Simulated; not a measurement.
# Zn2Cu4O8, PBE +U: a self-consistent calculation at fixed positions

Program: an electronic-structure code (development build), plane waves with its own PAW datasets. The cell is a known structure type with other elements put in, at an estimated volume. It was generated, and needn't be a real material.

## Input

Lengths are in Å, energies in eV and positions fractional. Keys for the starting density, mixing and convergence are left out.

```yaml
crystal:
  lattice:
    - [0.0, 4.26608175, 4.26608175]
    - [4.26608175, 0.0, 4.26608175]
    - [4.26608175, 4.26608175, 0.0]
  atoms:
    - { symbol: Zn, position: [0.125, 0.125, 0.125], spin: 0.0 }
    - { symbol: Zn, position: [0.875, 0.875, 0.875], spin: 0.0 }
    - { symbol: Cu, position: [0.5, 0.5, 0.5], spin: 1.0 }
    - { symbol: Cu, position: [0.0, 0.5, 0.5], spin: 1.0 }
    - { symbol: Cu, position: [0.5, 0.5, 0.0], spin: 1.0 }
    - { symbol: Cu, position: [0.5, 0.0, 0.5], spin: 1.0 }
    - { symbol: O, position: [0.2648, 0.2648, 0.2648], spin: 0.0 }
    - { symbol: O, position: [0.2944, 0.7352, 0.7352], spin: 0.0 }
    - { symbol: O, position: [0.2648, 0.2648, 0.7056], spin: 0.0 }
    - { symbol: O, position: [0.7352, 0.2944, 0.7352], spin: 0.0 }
    - { symbol: O, position: [0.7056, 0.2648, 0.2648], spin: 0.0 }
    - { symbol: O, position: [0.7352, 0.7352, 0.7352], spin: 0.0 }
    - { symbol: O, position: [0.2648, 0.7056, 0.2648], spin: 0.0 }
    - { symbol: O, position: [0.7352, 0.7352, 0.2944], spin: 0.0 }
kpoints:
  mp_grid: { grid: [4, 4, 4], shift: [0.0, 0.0, 0.0] }
magnetization:
  spin_polarized: true
scf:
  occupations: { method: fermi_dirac }
  lower_state_search: "off"
hamiltonian:
  pseudopotentials: { kind: paw }
  xc: pbe
  hubbard: { projectors: atomic, sites: [{ species: Cu, l: d, u_eff: 2.83 }] }
basis:
  ecutwfc: 420
```

## Result

- Free energy: -37664.8173 eV per cell, -2690.3441 eV per atom (its zero depends on the PAW datasets)
- Energy extrapolated to zero smearing: -37664.7168 eV per cell
- Valence electrons: 148
- k-points at the start of the run: 8
- Spin: collinear
- Total spin moment of the cell: about 6.8 μB

Electrons near each atom are the smooth valence density's integral over a sphere (radii in Å: Zn 1.40, Cu 1.40, O 0.95). The spheres may overlap, only waves up to 11 Å⁻¹ are summed, and the values aren't ionic charges. The spin moments are the program's own, from other spheres that don't overlap.

| Atom | Electrons | Spin moment, μB |
|---|---|---|
| Zn 1 | 11.31 | 0.04 |
| Zn 2 | 11.31 | 0.04 |
| Cu 3 | 19.02 | 0.78 |
| Cu 4 | 19.02 | 0.78 |
| Cu 5 | 19.02 | 0.78 |
| Cu 6 | 19.02 | 0.78 |
| O 7 | 5.59 | 0.42 |
| O 8 | 5.59 | 0.42 |
| O 9 | 5.59 | 0.42 |
| O 10 | 5.59 | 0.42 |
| O 11 | 5.59 | 0.42 |
| O 12 | 5.59 | 0.42 |
| O 13 | 5.59 | 0.42 |
| O 14 | 5.59 | 0.42 |

Long-wave Fourier components of the smooth valence density, as its integral over the cell times exp(-iG·r), in electrons:

| h k l | d, Å | Re | Im |
|---|---|---|---|
| 0 0 1 | 4.926 | -25.3 | 0.00 |
| 0 1 0 | 4.926 | -25.3 | 0.00 |
| 1 0 0 | 4.926 | -25.3 | 0.00 |
| 1 1 1 | 4.926 | 25.3 | 0.00 |
| 0 1 -1 | 3.017 | 18.0 | 0.00 |
| 1 0 -1 | 3.017 | 18.0 | 0.00 |
| 1 1 2 | 3.017 | -18.0 | 0.00 |
| 1 2 1 | 3.017 | -18.0 | 0.00 |
| 1 -1 0 | 3.017 | 18.0 | 0.00 |
| 2 1 1 | 3.017 | -18.0 | 0.00 |
| 0 1 2 | 2.572 | -36.1 | 0.00 |
| 0 2 1 | 2.572 | -36.1 | 0.00 |
| 1 0 2 | 2.572 | -36.1 | 0.00 |
| 1 1 -1 | 2.572 | 36.1 | 0.00 |

This state isn't known to be the ground state.
